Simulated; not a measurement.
# Pd2Sn2, a composed functional: a self-consistent calculation at fixed positions

Program: an electronic-structure code (development build), plane waves with its own PAW datasets. The cell is a known structure type with other elements put in, then strained and with its atoms displaced. It was generated, and needn't be a real material.

## Input

Lengths are in Å, energies in eV and positions fractional. Keys for the starting density, mixing and convergence are left out.

```yaml
crystal:
  lattice:
    - [4.326513, 0.190033, -0.062666]
    - [-1.998683, 3.62381, -0.042461]
    - [-0.076066, -0.103432, 5.171111]
  atoms:
    - { symbol: Pd, position: [0.987773, 0.989319, 0.002504] }
    - { symbol: Pd, position: [0.990785, 0.98631, 0.503975] }
    - { symbol: Sn, position: [0.326884, 0.657809, 0.251152] }
    - { symbol: Sn, position: [0.669813, 0.339399, 0.750352] }
kpoints:
  mp_grid: { grid: [5, 5, 4], shift: [0.5, 0.0, 0.5] }
magnetization:
  spin_polarized: false
scf:
  occupations: { method: fermi_dirac }
  lower_state_search: "off"
hamiltonian:
  pseudopotentials: { kind: paw }
  xc: { exchange: r2scan, correlation: pbe }
basis:
  ecutwfc: 500
```

## Result

- Free energy: -26048.6695 eV per cell, -6512.1674 eV per atom (its zero depends on the PAW datasets)
- Energy extrapolated to zero smearing: -26048.6419 eV per cell
- Valence electrons: 64
- k-points at the start of the run: 50
- Spin: not polarised

Electrons near each atom are the smooth valence density's integral over a sphere (radii in Å: Pd 1.40, Sn 1.40). The spheres may overlap, only waves up to 11 Å⁻¹ are summed, and the values aren't ionic charges.

| Atom | Electrons |
|---|---|
| Pd 1 | 17.50 |
| Pd 2 | 17.48 |
| Sn 3 | 12.20 |
| Sn 4 | 12.21 |

Long-wave Fourier components of the smooth valence density, as its integral over the cell times exp(-iG·r), in electrons:

| h k l | d, Å | Re | Im |
|---|---|---|---|
| 0 0 1 | 5.167 | -0.05 | 0.14 |
| 1 0 0 | 3.877 | 18.2 | 1.76 |
| 0 1 0 | 3.706 | 16.5 | 1.98 |
| 1 -1 0 | 3.594 | 17.4 | -0.26 |
| 1 0 -1 | 3.168 | 14.9 | 0.34 |
| 0 1 -1 | 3.067 | -13.8 | -0.52 |
| 1 0 1 | 3.038 | -14.4 | 0.25 |
| 0 1 1 | 2.959 | 13.5 | -0.06 |
| 1 -1 -1 | 2.956 | -14.0 | 0.24 |
| 1 -1 1 | 2.945 | 14.0 | 0.50 |
| 0 0 2 | 2.583 | 6.16 | -0.70 |
| 1 1 0 | 2.229 | 28.9 | 2.69 |
| 1 0 -2 | 2.195 | 22.3 | 1.93 |
| 0 1 -2 | 2.158 | 22.7 | 2.05 |

This state isn't known to be the ground state.
